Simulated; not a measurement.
# Cr4O6, a composed functional: a self-consistent calculation at fixed positions

Program: an electronic-structure code (development build), plane waves with its own PAW datasets. The cell is strained, with displaced atoms. It was generated, and needn't be a real material.

## Input

Lengths are in Å, energies in eV and positions fractional. Keys for the starting density, mixing and convergence are left out.

```yaml
crystal:
  lattice:
    - [2.49821, 4.158666, -0.120686]
    - [-2.429386, 4.118931, -0.089128]
    - [-0.051775, -2.869878, 4.394833]
  atoms:
    - { symbol: Cr, position: [0.37902, 0.31, 0.049526], spin: 3.0 }
    - { symbol: Cr, position: [0.140977, 0.130606, 0.451868], spin: -3.0 }
    - { symbol: Cr, position: [0.682366, 0.65191, 0.963128], spin: 3.0 }
    - { symbol: Cr, position: [0.852551, 0.869352, 0.580716], spin: -3.0 }
    - { symbol: O, position: [0.572089, 0.878448, 0.71492] }
    - { symbol: O, position: [0.260152, 0.58032, 0.798356] }
    - { symbol: O, position: [0.988901, 0.252318, 0.78271] }
    - { symbol: O, position: [0.414136, 0.094077, 0.287298] }
    - { symbol: O, position: [0.718657, 0.441905, 0.248992] }
    - { symbol: O, position: [0.101409, 0.754978, 0.271024] }
kpoints:
  mp_grid: { grid: [5, 5, 4], shift: [0.5, 0.0, 0.0] }
magnetization:
  spin_polarized: true
scf:
  occupations: { method: fermi_dirac }
hamiltonian:
  pseudopotentials: { kind: paw }
  xc:
    exchange: { pbe: { weight: 1.0, kappa: 1.251, mu: 0.1602 } }
    correlation: lda
basis:
  ecutwfc: 420
```

## Result

- Free energy: -16968.4487 eV per cell, -1696.8449 eV per atom (its zero depends on the PAW datasets)
- Energy extrapolated to zero smearing: -16968.4418 eV per cell
- Valence electrons: 92
- k-points at the start of the run: 51
- Spin: collinear
- Total spin moment of the cell: about 0.0 μB

Electrons near each atom are the smooth valence density's integral over a sphere (radii in Å: Cr 1.40, O 0.95). The spheres may overlap, only waves up to 11 Å⁻¹ are summed, and the values aren't ionic charges. The spin moments are the program's own, from other spheres that don't overlap.

| Atom | Electrons | Spin moment, μB |
|---|---|---|
| Cr 1 | 15.38 | 1.71 |
| Cr 2 | 15.29 | -1.65 |
| Cr 3 | 14.44 | -2.02 |
| Cr 4 | 14.46 | 2.00 |
| O 5 | 5.90 | -0.02 |
| O 6 | 5.82 | 0.01 |
| O 7 | 5.97 | 0.01 |
| O 8 | 5.83 | 0.03 |
| O 9 | 5.91 | 0.04 |
| O 10 | 5.94 | -0.05 |

Long-wave Fourier components of the smooth valence density, as its integral over the cell times exp(-iG·r), in electrons:

| h k l | d, Å | Re | Im |
|---|---|---|---|
| 0 0 1 | 4.321 | 0.71 | 0.95 |
| 1 0 0 | 4.005 | -0.09 | -0.53 |
| 1 1 -1 | 3.998 | -2.52 | 4.59 |
| 0 1 0 | 3.981 | 3.25 | 0.10 |
| 1 0 -1 | 3.623 | -11.6 | -1.82 |
| 0 1 -1 | 3.551 | -14.1 | -2.19 |
| 1 1 0 | 3.408 | -12.9 | -1.66 |
| 1 1 -2 | 2.616 | -25.5 | -2.76 |
| 0 1 1 | 2.548 | -29.3 | -0.43 |
| 1 0 1 | 2.535 | -23.7 | 4.55 |
| 1 -1 0 | 2.463 | 23.7 | -4.13 |
| 2 1 -1 | 2.422 | 18.4 | -0.56 |
| 1 2 -1 | 2.389 | 18.5 | 2.38 |
| 1 0 -2 | 2.252 | -6.80 | -0.98 |

This state isn't known to be the ground state.
